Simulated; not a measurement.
# Sr2F2As2, CAM-B3LYP: a self-consistent calculation at fixed positions

Program: an electronic-structure code (development build), plane waves with its own PAW datasets. The cell is a known structure type with other elements put in, at an estimated volume. It was generated, and needn't be a real material.

## Input

Lengths are in Å, energies in eV and positions fractional. Keys for the starting density, mixing and convergence are left out.

```yaml
crystal:
  lattice:
    - [4.053425, 0.0, 0.0]
    - [0.0, 4.053425, 0.0]
    - [0.0, 0.0, 6.835679]
  atoms:
    - { symbol: Sr, position: [0.25, 0.25, 0.2015] }
    - { symbol: Sr, position: [0.75, 0.75, 0.7985] }
    - { symbol: F, position: [0.75, 0.25, 0.0] }
    - { symbol: F, position: [0.25, 0.75, 0.0] }
    - { symbol: As, position: [0.25, 0.25, 0.6429] }
    - { symbol: As, position: [0.75, 0.75, 0.3571] }
kpoints:
  mp_grid: { grid: [3, 3, 2], shift: [0, 0, 0] }
magnetization:
  spin_polarized: false
scf:
  occupations: { method: fermi_dirac }
hamiltonian:
  pseudopotentials: { kind: paw }
  xc: cam_b3lyp
basis:
  ecutwfc: 420
```

## Result

The hybrid ran on the mesh above. Its free energy and density were then corrected to a 5×5×3 mesh, by adding the change that a BLYP run showed between the two meshes.

- Free energy: -18480.4157 eV per cell, -3080.0693 eV per atom (its zero depends on the PAW datasets)
- Valence electrons: 64
- k-points at the start of the run: 6
- Spin: not polarised

Electrons near each atom are the smooth valence density's integral over a sphere (radii in Å: Sr 1.40, F 0.96, As 1.40). The spheres may overlap, only waves up to 11 Å⁻¹ are summed, and the values aren't ionic charges.

| Atom | Electrons |
|---|---|
| Sr 1 | 8.14 |
| Sr 2 | 8.14 |
| F 3 | 6.78 |
| F 4 | 6.78 |
| As 5 | 13.85 |
| As 6 | 13.85 |

Long-wave Fourier components of the smooth valence density, as its integral over the cell times exp(-iG·r), in electrons:

| h k l | d, Å | Re | Im |
|---|---|---|---|
| 0 0 1 | 6.836 | 1.26 | 0.00 |
| 0 1 1 | 3.486 | 6.75 | 0.00 |
| 0 1 -1 | 3.486 | -6.75 | 0.00 |
| 1 0 1 | 3.486 | 6.75 | 0.00 |
| 1 0 -1 | 3.486 | -6.75 | 0.00 |
| 0 0 2 | 3.418 | -1.67 | 0.00 |
| 1 1 0 | 2.866 | -17.4 | 0.00 |
| 1 -1 0 | 2.866 | 17.4 | 0.00 |
| 1 1 1 | 2.643 | 19.3 | 0.00 |
| 1 1 -1 | 2.643 | 19.3 | 0.00 |
| 1 -1 1 | 2.643 | -19.3 | 0.00 |
| 1 -1 -1 | 2.643 | -19.3 | 0.00 |
| 0 1 2 | 2.613 | -22.1 | 0.00 |
| 0 1 -2 | 2.613 | 22.1 | 0.00 |

This state isn't known to be the ground state.
